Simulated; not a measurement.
# Cs2MoBr6, r2SCANh: a self-consistent calculation at fixed positions

Program: an electronic-structure code (development build), plane waves with its own PAW datasets. The cell is a known structure type with other elements put in, at an estimated volume. It was generated, and needn't be a real material.

## Input

Lengths are in Å, energies in eV and positions fractional. Keys for the starting density, mixing and convergence are left out.

```yaml
crystal:
  lattice:
    - [0.0, 5.285181, 5.285181]
    - [5.285181, 0.0, 5.285181]
    - [5.285181, 5.285181, 0.0]
  atoms:
    - { symbol: Cs, position: [0.25, 0.25, 0.25] }
    - { symbol: Cs, position: [0.75, 0.75, 0.75] }
    - { symbol: Mo, position: [0.0, 0.0, 0.0] }
    - { symbol: Br, position: [0.2306, 0.7694, 0.2306] }
    - { symbol: Br, position: [0.2306, 0.7694, 0.7694] }
    - { symbol: Br, position: [0.7694, 0.2306, 0.7694] }
    - { symbol: Br, position: [0.7694, 0.2306, 0.2306] }
    - { symbol: Br, position: [0.2306, 0.2306, 0.7694] }
    - { symbol: Br, position: [0.7694, 0.7694, 0.2306] }
kpoints:
  mp_grid: { grid: [2, 2, 2], shift: [0, 0, 0] }
magnetization:
  spin_polarized: false
scf:
  occupations: { method: fermi_dirac, width: 0.1263 }
hamiltonian:
  pseudopotentials: { kind: paw }
  xc: r2scanh
basis:
  ecutwfc: 500
```

## Result

The hybrid ran on the mesh above. Its free energy and density were then corrected to a 3×3×3 mesh, by adding the change that an r2SCAN run showed between the two meshes.

- Free energy: -33106.0702 eV per cell, -3678.4522 eV per atom (its zero depends on the PAW datasets)
- Valence electrons: 74
- k-points at the start of the run: 3
- Spin: not polarised

Electrons near each atom are the smooth valence density's integral over a sphere (radii in Å: Cs 1.40, Mo 1.40, Br 1.40). The spheres may overlap, only waves up to 11 Å⁻¹ are summed, and the values aren't ionic charges.

| Atom | Electrons |
|---|---|
| Cs 1 | 6.68 |
| Cs 2 | 6.68 |
| Mo 3 | 12.76 |
| Br 4 | 6.20 |
| Br 5 | 6.20 |
| Br 6 | 6.20 |
| Br 7 | 6.20 |
| Br 8 | 6.20 |
| Br 9 | 6.20 |

Long-wave Fourier components of the smooth valence density, as its integral over the cell times exp(-iG·r), in electrons:

| h k l | d, Å | Re | Im |
|---|---|---|---|
| 0 0 1 | 6.103 | 15.9 | 0.00 |
| 0 1 0 | 6.103 | 15.9 | 0.00 |
| 1 0 0 | 6.103 | 15.9 | 0.00 |
| 1 1 1 | 6.103 | 15.9 | 0.00 |
| 0 1 1 | 5.285 | 10.0 | 0.00 |
| 1 0 1 | 5.285 | 10.0 | 0.00 |
| 1 1 0 | 5.285 | 10.0 | 0.00 |
| 0 1 -1 | 3.737 | 10.2 | 0.00 |
| 1 0 -1 | 3.737 | 10.2 | 0.00 |
| 1 1 2 | 3.737 | 10.2 | 0.00 |
| 1 -1 0 | 3.737 | 10.2 | 0.00 |
| 1 2 1 | 3.737 | 10.2 | 0.00 |
| 2 1 1 | 3.737 | 10.2 | 0.00 |
| 0 1 2 | 3.187 | 7.30 | 0.00 |

This state isn't known to be the ground state.
